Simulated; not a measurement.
# K2S4Ti2, r2SCAN +U: a self-consistent calculation at fixed positions

Program: an electronic-structure code (development build), plane waves with its own PAW datasets. The cell is a known structure type with other elements put in, at an estimated volume. It was generated, and needn't be a real material.

## Input

Lengths are in Å, energies in eV and positions fractional. Keys for the starting density, mixing and convergence are left out.

```yaml
crystal:
  lattice:
    - [1.79340815, 3.10628012, 0.0]
    - [5.38022445, -3.10628012, 0.0]
    - [-1.79340815, 1.03542671, 8.34317866]
  atoms:
    - { symbol: K, position: [0.0, 0.5, 0.5] }
    - { symbol: K, position: [0.5, 0.0, 0.5] }
    - { symbol: S, position: [0.0, 0.264, 0.792] }
    - { symbol: S, position: [0.5, 0.764, 0.792] }
    - { symbol: S, position: [0.0, 0.736, 0.208] }
    - { symbol: S, position: [0.5, 0.236, 0.208] }
    - { symbol: Ti, position: [0.0, 0.0, 0.0], spin: 1.0 }
    - { symbol: Ti, position: [0.5, 0.5, 0.0], spin: 1.0 }
kpoints:
  mp_grid: { grid: [5, 3, 2], shift: [0.5, 0.5, 0.5] }
magnetization:
  spin_polarized: true
scf:
  occupations: { method: fermi_dirac, width: 0.0226 }
hamiltonian:
  pseudopotentials: { kind: paw }
  xc: r2scan
  hubbard:
    projectors: all-electron-ortho-atomic
    sites: [{ species: Ti, l: d, u: 3.88, j: 0.41 }]
basis:
  ecutwfc: 500
```

## Result

- Free energy: -11723.3599 eV per cell, -1465.4200 eV per atom (its zero depends on the PAW datasets)
- Energy extrapolated to zero smearing: -11723.3599 eV per cell
- Valence electrons: 66
- k-points at the start of the run: 15 (the crystal's symmetry wasn't imposed)
- Spin: collinear
- Total spin moment of the cell: about 2.0 μB

Electrons near each atom are the smooth valence density's integral over a sphere (radii in Å: K 1.40, S 1.32, Ti 1.40). The spheres may overlap, only waves up to 11 Å⁻¹ are summed, and the values aren't ionic charges. The spin moments are the program's own, from other spheres that don't overlap.

| Atom | Electrons | Spin moment, μB |
|---|---|---|
| K 1 | 7.85 | 0.00 |
| K 2 | 7.85 | 0.00 |
| S 3 | 5.34 | -0.06 |
| S 4 | 5.34 | -0.06 |
| S 5 | 5.34 | -0.06 |
| S 6 | 5.34 | -0.06 |
| Ti 7 | 10.39 | 0.99 |
| Ti 8 | 10.39 | 0.99 |

Long-wave Fourier components of the smooth valence density, as its integral over the cell times exp(-iG·r), in electrons:

| h k l | d, Å | Re | Im |
|---|---|---|---|
| 0 0 1 | 8.343 | 11.6 | 0.00 |
| 0 0 2 | 4.172 | 15.9 | 0.00 |
| 1 0 1 | 3.295 | -0.04 | 0.00 |
| 1 0 -1 | 3.295 | 0.04 | 0.00 |
| 1 -1 0 | 3.083 | 3.23 | 0.00 |
| 0 2 -1 | 3.083 | 3.20 | 0.00 |
| 1 1 0 | 3.083 | 3.23 | 0.00 |
| 1 -1 1 | 3.015 | 13.9 | 0.00 |
| 0 2 0 | 3.015 | 13.9 | 0.00 |
| 1 1 -1 | 3.015 | 13.9 | 0.00 |
| 1 -1 -1 | 2.782 | 31.6 | 0.00 |
| 0 2 -2 | 2.782 | 31.5 | 0.00 |
| 1 1 1 | 2.782 | 31.6 | 0.00 |
| 0 0 3 | 2.781 | -2.36 | 0.00 |

This state isn't known to be the ground state.
